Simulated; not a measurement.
# Si4Tm2, PBE: a self-consistent calculation at fixed positions

Program: an electronic-structure code (development build), plane waves with its own PAW datasets. The cell is strained, with displaced atoms. It was generated, and needn't be a real material.

## Input

Lengths are in Å, energies in eV and positions fractional. Keys for the starting density, mixing and convergence are left out.

```yaml
crystal:
  lattice:
    - [5.379502, 3.167374, -0.049701]
    - [-1.825609, 3.223565, -0.029691]
    - [-0.01083, -0.043363, 4.056354]
  atoms:
    - { symbol: Si, position: [0.122424, 0.483155, 0.482281] }
    - { symbol: Si, position: [0.667222, 0.993683, 0.493612] }
    - { symbol: Si, position: [0.337648, 0.067182, 0.506508] }
    - { symbol: Si, position: [0.813185, 0.517966, 0.50071] }
    - { symbol: Tm, position: [0.98641, 0.034709, 0.037458], spin: 2.0 }
    - { symbol: Tm, position: [0.474279, 0.511436, 0.001602], spin: -2.0 }
kpoints:
  mp_grid: { grid: [3, 5, 5], shift: [0.5, 0.0, 0.5] }
magnetization:
  spin_polarized: true
scf:
  occupations: { method: fermi_dirac, width: 0.0138 }
hamiltonian:
  pseudopotentials: { kind: paw }
  xc: pbe
basis:
  ecutwfc: 420
```

## Result

- Free energy: -28365.2028 eV per cell, -4727.5338 eV per atom (its zero depends on the PAW datasets)
- Energy extrapolated to zero smearing: -28365.2008 eV per cell
- Valence electrons: 62
- k-points at the start of the run: 38
- Spin: collinear
- Total spin moment of the cell: about 0.0 μB

Electrons near each atom are the smooth valence density's integral over a sphere (radii in Å: Si 1.40, Tm 1.40). The spheres may overlap, only waves up to 11 Å⁻¹ are summed, and the values aren't ionic charges. The spin moments are the program's own, from other spheres that don't overlap.

| Atom | Electrons | Spin moment, μB |
|---|---|---|
| Si 1 | 4.34 | 0.00 |
| Si 2 | 4.41 | 0.00 |
| Si 3 | 4.15 | 0.00 |
| Si 4 | 4.55 | 0.00 |
| Tm 5 | 21.18 | 1.23 |
| Tm 6 | 21.10 | -1.27 |

Long-wave Fourier components of the smooth valence density, as its integral over the cell times exp(-iG·r), in electrons:

| h k l | d, Å | Re | Im |
|---|---|---|---|
| 1 0 0 | 6.241 | 0.47 | -0.84 |
| 0 0 1 | 4.056 | 27.9 | -4.71 |
| 0 1 0 | 3.704 | -0.52 | -3.26 |
| 1 0 -1 | 3.425 | -0.75 | 2.20 |
| 1 0 1 | 3.377 | -0.15 | -5.63 |
| 1 1 0 | 3.209 | 28.9 | -0.67 |
| 1 -1 0 | 3.162 | 29.3 | 8.24 |
| 2 0 0 | 3.121 | 29.1 | 7.55 |
| 0 1 -1 | 2.757 | 0.13 | 1.45 |
| 0 1 1 | 2.714 | -1.36 | -4.88 |
| 1 1 -1 | 2.543 | 29.8 | 2.81 |
| 1 -1 1 | 2.501 | 28.5 | 4.25 |
| 2 0 -1 | 2.492 | 26.9 | 10.2 |
| 1 1 1 | 2.490 | 28.5 | -3.86 |

This state isn't known to be the ground state. An open f shell has many self-consistent states, and a run often ends in a higher one.
